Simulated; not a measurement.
# BaMgRb2Ge2, RPBE: a self-consistent calculation at fixed positions

Program: an electronic-structure code (development build), plane waves with its own PAW datasets. The cell is a crystal's, with a point defect. It was generated, and needn't be a real material.

## Input

Lengths are in Å, energies in eV and positions fractional. Keys for the starting density, mixing and convergence are left out.

```yaml
crystal:
  lattice:
    - [5.243882, -0.009217, -0.086824]
    - [-2.629923, 4.630498, 0.018769]
    - [-0.15889, -3.137741, 10.15582]
  atoms:
    - { symbol: Ba, position: [0.004752, 0.99737, 0.998757] }
    - { symbol: Mg, position: [0.866102, 0.729821, 0.593068] }
    - { symbol: Rb, position: [0.42626, 0.862007, 0.293687] }
    - { symbol: Rb, position: [0.57419, 0.147695, 0.709375] }
    - { symbol: Ge, position: [0.745797, 0.509919, 0.271802] }
    - { symbol: Ge, position: [0.256709, 0.486842, 0.726928] }
kpoints:
  mp_grid: { grid: [4, 4, 2], shift: [0.0, 0.0, 0.5] }
magnetization:
  spin_polarized: false
scf:
  occupations: { method: fermi_dirac, width: 0.0364 }
  lower_state_search: "off"
hamiltonian:
  pseudopotentials: { kind: paw }
  xc: rpbe
basis:
  ecutwfc: 420
```

## Result

- Free energy: -23032.8638 eV per cell, -3838.8106 eV per atom (its zero depends on the PAW datasets)
- Energy extrapolated to zero smearing: -23032.8511 eV per cell
- Valence electrons: 66
- k-points at the start of the run: 16
- Spin: not polarised

Electrons near each atom are the smooth valence density's integral over a sphere (radii in Å: Ba 1.40, Mg 1.40, Rb 1.40, Ge 1.40). The spheres may overlap, only waves up to 11 Å⁻¹ are summed, and the values aren't ionic charges.

| Atom | Electrons |
|---|---|
| Ba 1 | 7.29 |
| Mg 2 | 8.70 |
| Rb 3 | 7.53 |
| Rb 4 | 7.59 |
| Ge 5 | 12.63 |
| Ge 6 | 12.66 |

Long-wave Fourier components of the smooth valence density, as its integral over the cell times exp(-iG·r), in electrons:

| h k l | d, Å | Re | Im |
|---|---|---|---|
| 0 0 1 | 10.135 | -7.28 | 5.40 |
| 0 0 2 | 5.067 | -25.1 | -7.68 |
| 0 1 -1 | 4.580 | 1.73 | -5.89 |
| 1 -1 0 | 4.533 | 2.77 | -6.78 |
| 1 0 0 | 4.481 | -0.30 | 5.88 |
| 0 1 0 | 4.412 | -11.2 | 7.72 |
| 1 0 -1 | 4.403 | -10.6 | -7.94 |
| 1 -1 1 | 4.347 | -11.1 | 8.29 |
| 0 1 -2 | 3.970 | 17.7 | 2.14 |
| 1 -1 -1 | 3.956 | 17.2 | 1.23 |
| 1 0 1 | 3.849 | 17.0 | -2.08 |
| 1 0 -2 | 3.705 | 13.7 | 6.68 |
| 0 1 1 | 3.663 | 11.8 | -6.86 |
| 1 -1 2 | 3.612 | 10.6 | -6.89 |

This state isn't known to be the ground state.
